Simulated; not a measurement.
# Al2HgS4, r2SCAN: a self-consistent calculation at fixed positions

Program: an electronic-structure code (development build), plane waves with its own PAW datasets. The cell matches entry 1537365 of the Crystallography Open Database, at 1.032 times its volume per atom.

## Input

Lengths are in Å, energies in eV and positions fractional. Keys for the starting density, mixing and convergence are left out.

```yaml
crystal:
  lattice:
    - [0.0, 5.546705, 0.0]
    - [5.546705, 0.0, 0.0]
    - [2.773352, 2.773352, -5.184875]
  atoms:
    - { symbol: Al, position: [0.5, 0.5, 0.0] }
    - { symbol: Hg, position: [0.0, 0.0, 0.0] }
    - { symbol: Al, position: [0.75, 0.25, 0.5] }
    - { symbol: S, position: [0.397, 0.417, 0.726] }
    - { symbol: S, position: [0.583, 0.123, 0.274] }
    - { symbol: S, position: [0.877, 0.857, 0.726] }
    - { symbol: S, position: [0.143, 0.603, 0.274] }
kpoints:
  mp_grid: { grid: [4, 4, 4], shift: [0.0, 0.0, 0.5] }
magnetization:
  spin_polarized: false
scf:
  occupations: { method: gaussian, width: 0.0239 }
  lower_state_search: "off"
hamiltonian:
  pseudopotentials: { kind: paw }
  xc: r2scan
basis:
  ecutwfc: 500
```

## Result

- Free energy: -18538.5783 eV per cell, -2648.3683 eV per atom (its zero depends on the PAW datasets)
- Energy extrapolated to zero smearing: -18538.5783 eV per cell
- Valence electrons: 50
- k-points at the start of the run: 12
- Spin: not polarised

Electrons near each atom are the smooth valence density's integral over a sphere (radii in Å: Al 1.40, Hg 1.40, S 1.32). The spheres may overlap, only waves up to 11 Å⁻¹ are summed, and the values aren't ionic charges.

| Atom | Electrons |
|---|---|
| Al 1 | 2.34 |
| Hg 2 | 18.60 |
| Al 3 | 2.14 |
| S 4 | 5.40 |
| S 5 | 5.40 |
| S 6 | 5.40 |
| S 7 | 5.40 |

Long-wave Fourier components of the smooth valence density, as its integral over the cell times exp(-iG·r), in electrons:

| h k l | d, Å | Re | Im |
|---|---|---|---|
| 0 0 1 | 5.185 | 14.0 | 0.00 |
| 0 1 0 | 4.891 | 13.5 | -0.57 |
| 0 1 1 | 4.891 | 13.5 | 0.57 |
| 1 0 0 | 4.891 | 13.5 | 0.57 |
| 1 0 1 | 4.891 | 13.5 | -0.57 |
| 1 1 1 | 3.922 | 15.0 | 0.00 |
| 1 -1 0 | 3.922 | 15.0 | 0.00 |
| 1 1 0 | 3.128 | 13.9 | 11.1 |
| 1 1 2 | 3.128 | 13.9 | -11.1 |
| 1 -1 1 | 3.128 | 13.9 | 11.1 |
| 1 -1 -1 | 3.128 | 13.9 | -11.1 |
| 0 1 2 | 2.934 | 13.0 | -0.58 |
| 0 1 -1 | 2.934 | 13.0 | 0.58 |
| 1 0 2 | 2.934 | 13.0 | 0.58 |

This state isn't known to be the ground state.
